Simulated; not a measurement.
# Si8As8Ta8, r2SCAN: a self-consistent calculation at fixed positions

Program: an electronic-structure code (development build), plane waves with its own PAW datasets. The cell is disordered. It was generated, and needn't be a real material.

## Input

Lengths are in Å, energies in eV and positions fractional. Keys for the starting density, mixing and convergence are left out.

```yaml
crystal:
  lattice:
    - [6.864288, -0.11802, -1.035309]
    - [0.39549, 7.930674, -1.590928]
    - [-2.039684, 0.456073, 7.991119]
  atoms:
    - { symbol: Si, position: [0.779271, 0.536902, 0.128754] }
    - { symbol: Si, position: [0.608522, 0.427932, 0.794991] }
    - { symbol: Si, position: [0.647768, 0.325065, 0.239405] }
    - { symbol: Si, position: [0.476382, 0.070648, 0.940057] }
    - { symbol: Si, position: [0.265529, 0.363402, 0.266895] }
    - { symbol: Si, position: [0.62755, 0.917502, 0.285082] }
    - { symbol: Si, position: [0.724093, 0.796394, 0.570232] }
    - { symbol: Si, position: [0.495443, 0.886257, 0.703749] }
    - { symbol: As, position: [0.839901, 0.56281, 0.43106] }
    - { symbol: As, position: [0.720194, 0.365363, 0.559081] }
    - { symbol: As, position: [0.467585, 0.685267, 0.87296] }
    - { symbol: As, position: [0.143836, 0.972968, 0.601098] }
    - { symbol: As, position: [0.265489, 0.43439, 0.773446] }
    - { symbol: As, position: [0.12471, 0.198233, 0.834005] }
    - { symbol: As, position: [0.799521, 0.074344, 0.565406] }
    - { symbol: As, position: [0.498241, 0.159979, 0.635974] }
    - { symbol: Ta, position: [0.437889, 0.619442, 0.195994] }
    - { symbol: Ta, position: [0.217985, 0.662546, 0.454052] }
    - { symbol: Ta, position: [0.822417, 0.861399, 0.062864] }
    - { symbol: Ta, position: [0.041583, 0.262904, 0.452887] }
    - { symbol: Ta, position: [0.259368, 0.978798, 0.309366] }
    - { symbol: Ta, position: [0.996715, 0.541851, 0.927323] }
    - { symbol: Ta, position: [0.151393, 0.880464, 0.909535] }
    - { symbol: Ta, position: [0.856234, 0.221819, 0.015042] }
kpoints:
  mp_grid: { grid: [3, 3, 3], shift: [0.5, 0.5, 0.0] }
magnetization:
  spin_polarized: false
scf:
  occupations: { method: fermi_dirac }
  lower_state_search: "off"
hamiltonian:
  pseudopotentials: { kind: paw }
  xc: r2scan
basis:
  ecutwfc: 500
```

## Result

- Free energy: -123567.3091 eV per cell, -5148.6379 eV per atom (its zero depends on the PAW datasets)
- Energy extrapolated to zero smearing: -123567.0567 eV per cell
- Valence electrons: 256
- k-points at the start of the run: 14
- Spin: not polarised

Electrons near each atom are the smooth valence density's integral over a sphere (radii in Å: Si 1.40, As 1.40, Ta 1.40). The spheres may overlap, only waves up to 11 Å⁻¹ are summed, and the values aren't ionic charges.

| Atom | Electrons |
|---|---|
| Si 1 | 3.75 |
| Si 2 | 3.97 |
| Si 3 | 3.63 |
| Si 4 | 3.54 |
| Si 5 | 3.20 |
| Si 6 | 3.57 |
| Si 7 | 3.57 |
| Si 8 | 4.02 |
| As 9 | 14.69 |
| As 10 | 14.57 |
| As 11 | 14.58 |
| As 12 | 14.62 |
| As 13 | 14.52 |
| As 14 | 14.46 |
| As 15 | 14.72 |
| As 16 | 14.50 |
| Ta 17 | 11.14 |
| Ta 18 | 10.98 |
| Ta 19 | 11.06 |
| Ta 20 | 11.15 |
| Ta 21 | 11.00 |
| Ta 22 | 11.09 |
| Ta 23 | 11.05 |
| Ta 24 | 11.06 |

Long-wave Fourier components of the smooth valence density, as its integral over the cell times exp(-iG·r), in electrons:

| h k l | d, Å | Re | Im |
|---|---|---|---|
| 0 1 0 | 8.009 | 0.01 | -11.2 |
| 0 0 1 | 7.538 | -18.6 | 33.4 |
| 1 0 0 | 6.395 | 17.2 | -8.97 |
| 1 0 -1 | 6.194 | -17.5 | -8.54 |
| 0 1 -1 | 5.902 | -30.0 | 14.3 |
| 1 1 -1 | 5.196 | 4.01 | 0.24 |
| 0 1 1 | 5.152 | 16.0 | 28.2 |
| 1 1 0 | 5.006 | 21.5 | -24.1 |
| 1 -1 0 | 4.989 | -5.77 | 4.96 |
| 1 -1 -1 | 4.649 | 22.2 | 20.3 |
| 1 0 1 | 4.151 | 14.1 | -10.8 |
| 0 2 0 | 4.005 | 7.86 | -15.0 |
| 1 0 -2 | 3.988 | 2.10 | 23.4 |
| 1 -1 1 | 3.799 | 11.3 | 29.3 |

This state isn't known to be the ground state.
